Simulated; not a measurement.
# Cs2Er2Cd2Te6, r2SCAN: a self-consistent calculation at fixed positions

Program: an electronic-structure code (development build), plane waves with its own PAW datasets. The cell is a slab in vacuum. It was generated, and needn't be a real material.

## Input

Lengths are in Å, energies in eV and positions fractional. Keys for the starting density, mixing and convergence are left out.

```yaml
crystal:
  lattice:
    - [4.432326, 0.0, 0.0]
    - [0.158312, -11.518089, 0.0]
    - [0.0, 0.0, 18.25477]
  atoms:
    - { symbol: Cs, position: [0.626025, 0.782164, 0.404229] }
    - { symbol: Cs, position: [0.123498, 0.286726, 0.40034] }
    - { symbol: Er, position: [0.172267, 0.523265, 0.177218] }
    - { symbol: Er, position: [0.169061, 0.013899, 0.161263] }
    - { symbol: Cd, position: [0.634048, 0.273627, 0.204832] }
    - { symbol: Cd, position: [0.693235, 0.771554, 0.130853] }
    - { symbol: Te, position: [0.17637, 0.254307, 0.10379] }
    - { symbol: Te, position: [0.1188, 0.770692, 0.225022] }
    - { symbol: Te, position: [0.62751, 0.486623, 0.285824] }
    - { symbol: Te, position: [0.699385, 0.948674, 0.037827] }
    - { symbol: Te, position: [0.687343, 0.569021, 0.04533] }
    - { symbol: Te, position: [0.635844, 0.081408, 0.28287] }
kpoints:
  mp_grid: { grid: [4, 2, 1], shift: [0.0, 0.0, 0.0] }
magnetization:
  spin_polarized: false
scf:
  occupations: { method: fermi_dirac }
  lower_state_search: standard
hamiltonian:
  pseudopotentials: { kind: paw }
  xc: r2scan
basis:
  ecutwfc: 500
```

## Result

- Free energy: -94081.7123 eV per cell, -7840.1427 eV per atom (its zero depends on the PAW datasets)
- Energy extrapolated to zero smearing: -94081.3190 eV per cell
- Valence electrons: 198
- k-points at the start of the run: 6
- Spin: not polarised

Electrons near each atom are the smooth valence density's integral over a sphere (radii in Å: Cs 1.40, Er 1.40, Cd 1.40, Te 1.40). The spheres may overlap, only waves up to 11 Å⁻¹ are summed, and the values aren't ionic charges.

| Atom | Electrons |
|---|---|
| Cs 1 | 6.66 |
| Cs 2 | 6.68 |
| Er 3 | 19.90 |
| Er 4 | 19.87 |
| Cd 5 | 18.79 |
| Cd 6 | 18.88 |
| Te 7 | 14.15 |
| Te 8 | 14.31 |
| Te 9 | 14.24 |
| Te 10 | 14.11 |
| Te 11 | 14.05 |
| Te 12 | 14.22 |

Long-wave Fourier components of the smooth valence density, as its integral over the cell times exp(-iG·r), in electrons:

| h k l | d, Å | Re | Im |
|---|---|---|---|
| 0 0 1 | 18.255 | 65.0 | -145 |
| 0 1 0 | 11.518 | -0.04 | 3.65 |
| 0 1 1 | 9.741 | 1.20 | 13.3 |
| 0 1 -1 | 9.741 | 7.61 | 8.40 |
| 0 0 2 | 9.127 | -45.9 | -70.6 |
| 0 1 2 | 7.154 | 14.6 | 8.58 |
| 0 1 -2 | 7.154 | -2.44 | 16.7 |
| 0 0 3 | 6.085 | -36.5 | -7.92 |
| 0 2 0 | 5.759 | 5.37 | -1.05 |
| 0 2 1 | 5.492 | 9.74 | -3.76 |
| 0 2 -1 | 5.492 | 14.9 | -1.61 |
| 0 1 3 | 5.380 | 9.38 | -7.30 |
| 0 1 -3 | 5.380 | -11.4 | 6.13 |
| 0 2 2 | 4.871 | -0.97 | 6.21 |

This state isn't known to be the ground state.
